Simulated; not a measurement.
# La2O2I2, PBE: a self-consistent calculation at fixed positions

Program: an electronic-structure code (development build), plane waves with its own PAW datasets. The cell is strained, with displaced atoms. It was generated, and needn't be a real material.

## Input

Lengths are in Å, energies in eV and positions fractional. Keys for the starting density, mixing and convergence are left out.

```yaml
crystal:
  lattice:
    - [4.103338, 0.074794, 0.030359]
    - [0.074794, 4.053603, 0.026064]
    - [0.066858, 0.057398, 9.335945]
  atoms:
    - { symbol: La, position: [0.948359, 0.539851, 0.14403] }
    - { symbol: La, position: [0.445653, 0.998041, 0.854056] }
    - { symbol: O, position: [0.028642, 0.047622, 0.001642] }
    - { symbol: O, position: [0.454409, 0.437019, 0.981047] }
    - { symbol: I, position: [0.966649, 0.440161, 0.651853] }
    - { symbol: I, position: [0.500834, 0.971193, 0.334102] }
kpoints:
  mp_grid: { grid: [5, 5, 2], shift: [0.0, 0.0, 0.5] }
magnetization:
  spin_polarized: false
scf:
  occupations: { method: fermi_dirac }
  lower_state_search: "off"
hamiltonian:
  pseudopotentials: { kind: paw }
  xc: pbe
basis:
  ecutwfc: 420
```

## Result

- Free energy: -28671.0726 eV per cell, -4778.5121 eV per atom (its zero depends on the PAW datasets)
- Energy extrapolated to zero smearing: -28671.0726 eV per cell
- Valence electrons: 68
- k-points at the start of the run: 25
- Spin: not polarised

Electrons near each atom are the smooth valence density's integral over a sphere (radii in Å: La 1.40, O 0.95, I 1.40). The spheres may overlap, only waves up to 11 Å⁻¹ are summed, and the values aren't ionic charges.

| Atom | Electrons |
|---|---|
| La 1 | 8.18 |
| La 2 | 8.39 |
| O 3 | 5.68 |
| O 4 | 5.68 |
| I 5 | 15.17 |
| I 6 | 15.18 |

Long-wave Fourier components of the smooth valence density, as the integral over the cell of the density times exp(-iG·r), in electrons:

| h k l | d, Å | Re | Im |
|---|---|---|---|
| 0 0 1 | 9.335 | 6.29 | 0.02 |
| 0 0 2 | 4.667 | -3.61 | 0.14 |
| 1 0 0 | 4.101 | -0.15 | 0.16 |
| 0 1 0 | 4.051 | 1.06 | -4.39 |
| 1 0 1 | 3.774 | 0.50 | 7.22 |
| 1 0 -1 | 3.735 | -1.59 | -15.0 |
| 0 1 1 | 3.733 | 7.52 | -12.5 |
| 0 1 -1 | 3.700 | -5.88 | 10.2 |
| 0 0 3 | 3.112 | 21.6 | 4.10 |
| 1 0 2 | 3.103 | 7.11 | -30.6 |
| 0 1 2 | 3.078 | -5.59 | 21.9 |
| 1 0 -2 | 3.059 | -2.81 | 24.5 |
| 0 1 -2 | 3.041 | 2.14 | -27.6 |
| 1 1 0 | 2.936 | -18.1 | -8.11 |

This state isn't known to be the ground state.
